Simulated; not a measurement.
# Pd3Hf, a composed functional: a self-consistent calculation at fixed positions

Program: an electronic-structure code (development build), plane waves with its own PAW datasets. The cell is a known structure type with other elements put in, at an estimated volume. It was generated, and needn't be a real material.

## Input

Lengths are in Å, energies in eV and positions fractional. Keys for the starting density, mixing and convergence are left out.

```yaml
crystal:
  lattice:
    - [4.024472, 0.0, 0.0]
    - [0.0, 4.024472, 0.0]
    - [0.0, 0.0, 4.024472]
  atoms:
    - { symbol: Pd, position: [0.0, 0.5, 0.5] }
    - { symbol: Pd, position: [0.5, 0.0, 0.5] }
    - { symbol: Pd, position: [0.5, 0.5, 0.0] }
    - { symbol: Hf, position: [0.0, 0.0, 0.0] }
kpoints:
  mp_grid: { grid: [5, 5, 5], shift: [0.0, 0.0, 0.0] }
magnetization:
  spin_polarized: false
scf:
  occupations: { method: fermi_dirac }
  lower_state_search: "off"
hamiltonian:
  pseudopotentials: { kind: paw }
  xc:
    exchange: { pbe: { weight: 1.0, kappa: 1.211, mu: 0.1044 } }
    correlation: lda
basis:
  ecutwfc: 420
```

## Result

- Free energy: -36450.8074 eV per cell, -9112.7019 eV per atom (its zero depends on the PAW datasets)
- Energy extrapolated to zero smearing: -36450.7958 eV per cell
- Valence electrons: 80
- k-points at the start of the run: 10
- Spin: not polarised

Electrons near each atom are the smooth valence density's integral over a sphere (radii in Å: Pd 1.40, Hf 1.40). The spheres may overlap, only waves up to 11 Å⁻¹ are summed, and the values aren't ionic charges.

| Atom | Electrons |
|---|---|
| Pd 1 | 17.44 |
| Pd 2 | 17.44 |
| Pd 3 | 17.44 |
| Hf 4 | 23.96 |

Long-wave Fourier components of the smooth valence density, as its integral over the cell times exp(-iG·r), in electrons:

| h k l | d, Å | Re | Im |
|---|---|---|---|
| 0 0 1 | 4.024 | 6.26 | 0.00 |
| 0 1 0 | 4.024 | 6.26 | 0.00 |
| 1 0 0 | 4.024 | 6.26 | 0.00 |
| 0 1 1 | 2.846 | 5.57 | 0.00 |
| 0 1 -1 | 2.846 | 5.57 | 0.00 |
| 1 0 1 | 2.846 | 5.57 | 0.00 |
| 1 0 -1 | 2.846 | 5.57 | 0.00 |
| 1 1 0 | 2.846 | 5.57 | 0.00 |
| 1 -1 0 | 2.846 | 5.57 | 0.00 |
| 1 1 1 | 2.324 | 41.3 | 0.00 |
| 1 1 -1 | 2.324 | 41.3 | 0.00 |
| 1 -1 1 | 2.324 | 41.3 | 0.00 |
| 1 -1 -1 | 2.324 | 41.3 | 0.00 |
| 0 0 2 | 2.012 | 34.5 | 0.00 |

This state isn't known to be the ground state.
